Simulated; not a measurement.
# La2Co2AlCP, r2SCAN: a self-consistent calculation at fixed positions

Program: an electronic-structure code (development build), plane waves with its own PAW datasets. The cell is a crystal's, with a point defect. It was generated, and needn't be a real material.

## Input

Lengths are in Å, energies in eV and positions fractional. Keys for the starting density, mixing and convergence are left out.

```yaml
crystal:
  lattice:
    - [-2.192004, 3.125951, 4.62133]
    - [4.271307, -0.06255, -0.009789]
    - [2.100571, 3.080758, -4.633007]
  atoms:
    - { symbol: La, position: [0.192719, 0.704413, 0.812668] }
    - { symbol: La, position: [0.813524, 0.323474, 0.188879] }
    - { symbol: Co, position: [0.287089, 0.99736, 0.300411] }
    - { symbol: Co, position: [0.705583, 0.997471, 0.706588] }
    - { symbol: Al, position: [0.514127, 0.506455, 0.506739] }
    - { symbol: C, position: [0.008665, 0.001809, 0.999362] }
    - { symbol: P, position: [0.35739, 0.324067, 0.72976] }
kpoints:
  mp_grid: { grid: [4, 5, 4], shift: [0.0, 0.5, 0.5] }
magnetization:
  spin_polarized: false
scf:
  occupations: { method: cold, width: 0.0702 }
  lower_state_search: "off"
hamiltonian:
  pseudopotentials: { kind: paw }
  xc: r2scan
basis:
  ecutwfc: 500
```

## Result

- Free energy: -24340.3817 eV per cell, -3477.1974 eV per atom (its zero depends on the PAW datasets)
- Energy extrapolated to zero smearing: -24340.3809 eV per cell
- Valence electrons: 68
- k-points at the start of the run: 40
- Spin: not polarised

Electrons near each atom are the smooth valence density's integral over a sphere (radii in Å: La 1.40, Co 1.39, Al 1.40, C 1.06, P 1.39). The spheres may overlap, only waves up to 11 Å⁻¹ are summed, and the values aren't ionic charges.

| Atom | Electrons |
|---|---|
| La 1 | 8.56 |
| La 2 | 8.21 |
| Co 3 | 17.07 |
| Co 4 | 17.04 |
| Al 5 | 3.15 |
| C 6 | 3.83 |
| P 7 | 5.46 |

Long-wave Fourier components of the smooth valence density, as its integral over the cell times exp(-iG·r), in electrons:

| h k l | d, Å | Re | Im |
|---|---|---|---|
| 0 0 1 | 5.161 | -2.03 | 3.98 |
| 1 0 0 | 5.143 | -2.88 | -3.26 |
| 1 0 -1 | 4.622 | 22.3 | 3.56 |
| 1 -1 -1 | 3.883 | 24.7 | -2.36 |
| 0 1 0 | 3.869 | 24.6 | -1.73 |
| 1 -1 0 | 3.567 | -11.1 | -1.48 |
| 0 1 1 | 3.470 | -11.9 | 0.07 |
| 1 0 1 | 3.102 | -8.67 | -1.54 |
| 2 -1 -1 | 2.826 | 1.69 | 1.28 |
| 0 1 -1 | 2.821 | -0.71 | 0.30 |
| 1 -1 -2 | 2.783 | -1.88 | 0.70 |
| 1 1 0 | 2.767 | 0.84 | 0.61 |
| 1 0 -2 | 2.764 | -11.2 | 0.53 |
| 2 0 -1 | 2.756 | -8.00 | -0.10 |

This state isn't known to be the ground state.
